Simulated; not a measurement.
# NaRuZr2F11, r2SCAN: a self-consistent calculation at fixed positions

Program: an electronic-structure code (development build), plane waves with its own PAW datasets. The cell is a known structure type with other elements put in, at an estimated volume. It was generated, and needn't be a real material.

## Input

Lengths are in Å, energies in eV and positions fractional. Keys for the starting density, mixing and convergence are left out.

```yaml
crystal:
  lattice:
    - [4.554601, 3.379413, 0.0]
    - [4.554601, -3.379413, 0.0]
    - [3.424296, 0.0, -6.952961]
  atoms:
    - { symbol: Na, position: [0.0, 0.0, 0.0] }
    - { symbol: Ru, position: [0.0, 0.0, 0.5] }
    - { symbol: Zr, position: [0.50168, 0.50168, 0.76714] }
    - { symbol: Zr, position: [0.49832, 0.49832, 0.23286] }
    - { symbol: F, position: [0.5, 0.5, 0.5] }
    - { symbol: F, position: [0.331, 0.669, 0.0] }
    - { symbol: F, position: [0.669, 0.331, 0.0] }
    - { symbol: F, position: [0.2537, 0.2537, 0.3511] }
    - { symbol: F, position: [0.7463, 0.7463, 0.6489] }
    - { symbol: F, position: [0.2652, 0.2652, 0.8918] }
    - { symbol: F, position: [0.7348, 0.7348, 0.1082] }
    - { symbol: F, position: [0.222, 0.8012, 0.6926] }
    - { symbol: F, position: [0.1988, 0.778, 0.3074] }
    - { symbol: F, position: [0.778, 0.1988, 0.3074] }
    - { symbol: F, position: [0.8012, 0.222, 0.6926] }
kpoints:
  mp_grid: { grid: [4, 4, 3], shift: [0.5, 0.5, 0.5] }
magnetization:
  spin_polarized: false
scf:
  occupations: { method: gaussian, width: 0.0379 }
  lower_state_search: "off"
hamiltonian:
  pseudopotentials: { kind: paw }
  xc: r2scan
basis:
  ecutwfc: 500
```

## Result

- Free energy: -24695.3180 eV per cell, -1646.3545 eV per atom (its zero depends on the PAW datasets)
- Energy extrapolated to zero smearing: -24695.3180 eV per cell
- Valence electrons: 126
- k-points at the start of the run: 16
- Spin: not polarised

Electrons near each atom are the smooth valence density's integral over a sphere (radii in Å: Na 1.40, Ru 1.40, Zr 1.40, F 0.96). The spheres may overlap, only waves up to 11 Å⁻¹ are summed, and the values aren't ionic charges.

| Atom | Electrons |
|---|---|
| Na 1 | 8.40 |
| Ru 2 | 15.01 |
| Zr 3 | 10.46 |
| Zr 4 | 10.46 |
| F 5 | 6.81 |
| F 6 | 6.81 |
| F 7 | 6.81 |
| F 8 | 6.78 |
| F 9 | 6.78 |
| F 10 | 6.78 |
| F 11 | 6.78 |
| F 12 | 6.78 |
| F 13 | 6.78 |
| F 14 | 6.78 |
| F 15 | 6.78 |

Long-wave Fourier components of the smooth valence density, as its integral over the cell times exp(-iG·r), in electrons:

| h k l | d, Å | Re | Im |
|---|---|---|---|
| 0 0 1 | 6.953 | -4.12 | 0.00 |
| 0 1 0 | 5.208 | -4.59 | 0.00 |
| 1 0 0 | 5.208 | -4.59 | 0.00 |
| 1 0 1 | 4.880 | -11.8 | 0.00 |
| 0 1 1 | 4.880 | -11.8 | 0.00 |
| 1 1 1 | 4.496 | -5.09 | 0.00 |
| 1 1 0 | 4.086 | 52.8 | 0.00 |
| 0 1 -1 | 3.699 | -6.30 | 0.00 |
| 1 0 -1 | 3.699 | -6.30 | 0.00 |
| 1 1 2 | 3.526 | 1.03 | 0.00 |
| 0 0 2 | 3.477 | 3.77 | 0.00 |
| 1 -1 0 | 3.379 | 32.9 | 0.00 |
| 1 0 2 | 3.361 | 36.3 | 0.00 |
| 0 1 2 | 3.361 | 36.3 | 0.00 |

This state isn't known to be the ground state.
